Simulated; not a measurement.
# Ag2La2Sb4, PBE: a self-consistent calculation at fixed positions

Program: an electronic-structure code (development build), plane waves with its own PAW datasets. The cell is disordered. It was generated, and needn't be a real material.

## Input

Lengths are in Å, energies in eV and positions fractional. Keys for the starting density, mixing and convergence are left out.

```yaml
crystal:
  lattice:
    - [6.194791, -0.056531, 0.720988]
    - [-0.91089, 6.197607, -0.305858]
    - [0.599013, 0.503361, 6.125236]
  atoms:
    - { symbol: Ag, position: [0.557313, 0.431138, 0.251762] }
    - { symbol: Ag, position: [0.798452, 0.187352, 0.496648] }
    - { symbol: La, position: [0.473513, 0.737037, 0.67581] }
    - { symbol: La, position: [0.095483, 0.614316, 0.214513] }
    - { symbol: Sb, position: [0.935713, 0.600567, 0.747684] }
    - { symbol: Sb, position: [0.20416, 0.252907, 0.650819] }
    - { symbol: Sb, position: [0.333436, 0.099817, 0.029258] }
    - { symbol: Sb, position: [0.729473, 0.908919, 0.126062] }
kpoints:
  mp_grid: { grid: [3, 3, 3], shift: [0.0, 0.5, 0.5] }
magnetization:
  spin_polarized: false
scf:
  occupations: { method: fermi_dirac }
  lower_state_search: "off"
hamiltonian:
  pseudopotentials: { kind: paw }
  xc: pbe
basis:
  ecutwfc: 420
```

## Result

- Free energy: -53621.6393 eV per cell, -6702.7049 eV per atom (its zero depends on the PAW datasets)
- Energy extrapolated to zero smearing: -53621.5830 eV per cell
- Valence electrons: 120
- k-points at the start of the run: 14
- Spin: not polarised

Electrons near each atom are the smooth valence density's integral over a sphere (radii in Å: Ag 1.40, La 1.40, Sb 1.40). The spheres may overlap, only waves up to 11 Å⁻¹ are summed, and the values aren't ionic charges.

| Atom | Electrons |
|---|---|
| Ag 1 | 18.03 |
| Ag 2 | 17.99 |
| La 3 | 8.22 |
| La 4 | 8.21 |
| Sb 5 | 13.18 |
| Sb 6 | 13.10 |
| Sb 7 | 13.11 |
| Sb 8 | 13.04 |

Long-wave Fourier components of the smooth valence density, as its integral over the cell times exp(-iG·r), in electrons:

| h k l | d, Å | Re | Im |
|---|---|---|---|
| 0 1 0 | 6.183 | -5.19 | -15.0 |
| 0 0 1 | 6.028 | -5.06 | -6.18 |
| 1 0 0 | 6.012 | -4.70 | 10.6 |
| 1 0 1 | 4.808 | 4.97 | 7.99 |
| 1 -1 0 | 4.721 | 3.03 | -2.85 |
| 0 1 1 | 4.436 | 6.81 | 17.1 |
| 0 1 -1 | 4.206 | 12.0 | 16.2 |
| 1 1 0 | 3.991 | -8.14 | 5.86 |
| 1 -1 1 | 3.974 | 3.91 | -23.5 |
| 1 0 -1 | 3.861 | -21.9 | -28.4 |
| 1 1 1 | 3.639 | -7.91 | -18.6 |
| 1 -1 -1 | 3.504 | 12.1 | -10.6 |
| 0 2 0 | 3.092 | -4.01 | -12.9 |
| 1 1 -1 | 3.085 | -33.2 | 25.5 |

This state isn't known to be the ground state.
